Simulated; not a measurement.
# Na2O8V2Ca2, a composed functional: a self-consistent calculation at fixed positions

Program: an electronic-structure code (development build), plane waves with its own PAW datasets. The cell is strained, with displaced atoms. It was generated, and needn't be a real material.

## Input

Lengths are in Å, energies in eV and positions fractional. Keys for the starting density, mixing and convergence are left out.

```yaml
crystal:
  lattice:
    - [3.06374183, 4.66507746, 0.04719029]
    - [3.12298323, -4.70258741, -0.13175542]
    - [0.1028058, -0.13774276, -7.13711187]
  atoms:
    - { symbol: Na, position: [0.50415903, 0.49056199, 0.98555974] }
    - { symbol: Na, position: [0.49771536, 0.50785469, 0.50688659] }
    - { symbol: O, position: [0.24375064, 0.73468963, 0.43103752] }
    - { symbol: O, position: [0.75140993, 0.24697064, 0.93212542] }
    - { symbol: O, position: [0.73997766, 0.23003557, 0.56551124] }
    - { symbol: O, position: [0.24348019, 0.73672167, 0.05649602] }
    - { symbol: O, position: [0.72404358, 0.82010732, 0.74407273] }
    - { symbol: O, position: [0.28901247, 0.18662495, 0.23980605] }
    - { symbol: O, position: [0.82016862, 0.70887734, 0.25086432] }
    - { symbol: O, position: [0.18623368, 0.28636943, 0.7500732] }
    - { symbol: V, position: [0.86682804, 0.16573237, 0.75891244] }
    - { symbol: V, position: [0.14640223, 0.84131461, 0.24952439] }
    - { symbol: Ca, position: [0.16589132, 0.83583194, 0.7449752] }
    - { symbol: Ca, position: [0.82792177, 0.16169299, 0.25044981] }
kpoints:
  mp_grid: { grid: [4, 4, 3], shift: [0.0, 0.5, 0.5] }
magnetization:
  spin_polarized: false
scf:
  occupations: { method: fermi_dirac, width: 0.0325 }
  lower_state_search: "off"
hamiltonian:
  pseudopotentials: { kind: paw }
  xc: { exchange: r2scan, correlation: pbe }
basis:
  ecutwfc: 500
```

## Result

- Free energy: -17018.9818 eV per cell, -1215.6416 eV per atom (its zero depends on the PAW datasets)
- Energy extrapolated to zero smearing: -17018.9818 eV per cell
- Valence electrons: 112
- k-points at the start of the run: 24
- Spin: not polarised

Electrons near each atom are the smooth valence density's integral over a sphere (radii in Å: Na 1.40, O 0.95, V 1.40, Ca 1.40). The spheres may overlap, only waves up to 11 Å⁻¹ are summed, and the values aren't ionic charges.

| Atom | Electrons |
|---|---|
| Na 1 | 8.34 |
| Na 2 | 8.32 |
| O 3 | 5.89 |
| O 4 | 5.91 |
| O 5 | 5.83 |
| O 6 | 5.76 |
| O 7 | 5.71 |
| O 8 | 5.69 |
| O 9 | 5.77 |
| O 10 | 5.83 |
| V 11 | 15.82 |
| V 12 | 15.38 |
| Ca 13 | 8.36 |
| Ca 14 | 8.33 |

Long-wave Fourier components of the smooth valence density, as its integral over the cell times exp(-iG·r), in electrons:

| h k l | d, Å | Re | Im |
|---|---|---|---|
| 0 0 1 | 7.131 | 0.67 | 1.37 |
| 0 1 0 | 5.188 | 5.14 | -0.37 |
| 1 0 0 | 5.133 | 7.75 | -0.33 |
| 1 -1 0 | 4.681 | -2.74 | 0.44 |
| 0 1 1 | 4.287 | 13.7 | -2.14 |
| 1 0 1 | 4.170 | -11.6 | -0.15 |
| 1 0 -1 | 4.162 | 12.7 | 0.24 |
| 0 1 -1 | 4.109 | -14.0 | -1.33 |
| 1 -1 -1 | 3.984 | 18.8 | -2.56 |
| 1 -1 1 | 3.846 | -18.9 | 0.63 |
| 0 0 2 | 3.566 | -22.8 | 0.93 |
| 1 1 0 | 3.092 | 41.6 | 2.01 |
| 0 1 2 | 3.001 | -28.7 | -0.75 |
| 1 0 2 | 2.931 | -31.4 | 0.33 |

This state isn't known to be the ground state.
